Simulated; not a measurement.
# RbSe4SnSb2, PBE with spin-orbit coupling: a self-consistent calculation at fixed positions

Program: an electronic-structure code (development build), plane waves with its own PAW datasets. The cell is a known structure type with other elements put in, then strained and with its atoms displaced. It was generated, and needn't be a real material.

## Input

Lengths are in Å, energies in eV and positions fractional. Keys for the starting density, mixing and convergence are left out.

```yaml
crystal:
  lattice:
    - [-0.061566, 6.436998, -0.028609]
    - [6.486381, -0.061566, -0.150573]
    - [3.362707, 3.216273, -6.346706]
  atoms:
    - { symbol: Rb, position: [0.007329, 0.004722, 0.989096] }
    - { symbol: Se, position: [0.370432, 0.362106, 0.741597] }
    - { symbol: Se, position: [0.628134, 0.103096, 0.267139] }
    - { symbol: Se, position: [0.884273, 0.894657, 0.735338] }
    - { symbol: Se, position: [0.099256, 0.634736, 0.255089] }
    - { symbol: Sn, position: [0.502985, 0.504365, 0.996797] }
    - { symbol: Sb, position: [0.737834, 0.247982, 0.501023] }
    - { symbol: Sb, position: [0.248388, 0.761698, 0.504099] }
kpoints:
  mp_grid: { grid: [3, 3, 3], shift: [0.5, 0.0, 0.5] }
magnetization:
  noncollinear: true
  spin_orbit: true
scf:
  occupations: { method: fermi_dirac, width: 0.0288 }
hamiltonian:
  pseudopotentials: { kind: paw_fr }
  xc: pbe
basis:
  ecutwfc: 420
```

## Result

- Free energy: -44144.0965 eV per cell, -5518.0121 eV per atom (its zero depends on the PAW datasets)
- Energy extrapolated to zero smearing: -44144.0897 eV per cell
- Valence electrons: 117
- k-points at the start of the run: 14
- Spin: spinor wavefunctions, with every site's spin moment under 0.01 μB

Electrons near each atom are the smooth valence density's integral over a sphere (radii in Å: Rb 1.40, Se 1.40, Sn 1.40, Sb 1.40). The spheres may overlap, only waves up to 11 Å⁻¹ are summed, and the values aren't ionic charges.

| Atom | Electrons |
|---|---|
| Rb 1 | 7.75 |
| Se 2 | 15.07 |
| Se 3 | 15.06 |
| Se 4 | 15.07 |
| Se 5 | 15.02 |
| Sn 6 | 12.04 |
| Sb 7 | 13.00 |
| Sb 8 | 12.96 |

Long-wave Fourier components of the smooth valence density, as its integral over the cell times exp(-iG·r), in electrons:

| h k l | d, Å | Re | Im |
|---|---|---|---|
| 0 0 1 | 6.252 | -10.7 | 1.16 |
| 0 1 1 | 5.868 | -3.14 | 0.90 |
| 1 0 1 | 5.745 | -0.51 | -1.94 |
| 1 0 0 | 5.700 | -2.89 | 0.88 |
| 0 1 0 | 5.645 | 0.34 | 0.09 |
| 1 -1 0 | 4.611 | -5.54 | -2.39 |
| 1 1 1 | 4.523 | -5.78 | -0.12 |
| 1 -1 -1 | 3.759 | 36.3 | -47.8 |
| 1 1 2 | 3.736 | 37.2 | -49.2 |
| 1 -1 1 | 3.664 | 33.8 | 49.9 |
| 1 1 0 | 3.597 | 32.6 | 47.6 |
| 0 1 2 | 3.583 | -4.55 | 0.92 |
| 1 0 2 | 3.514 | -8.22 | -2.26 |
| 1 0 -1 | 3.483 | -5.81 | -0.40 |

This state isn't known to be the ground state.
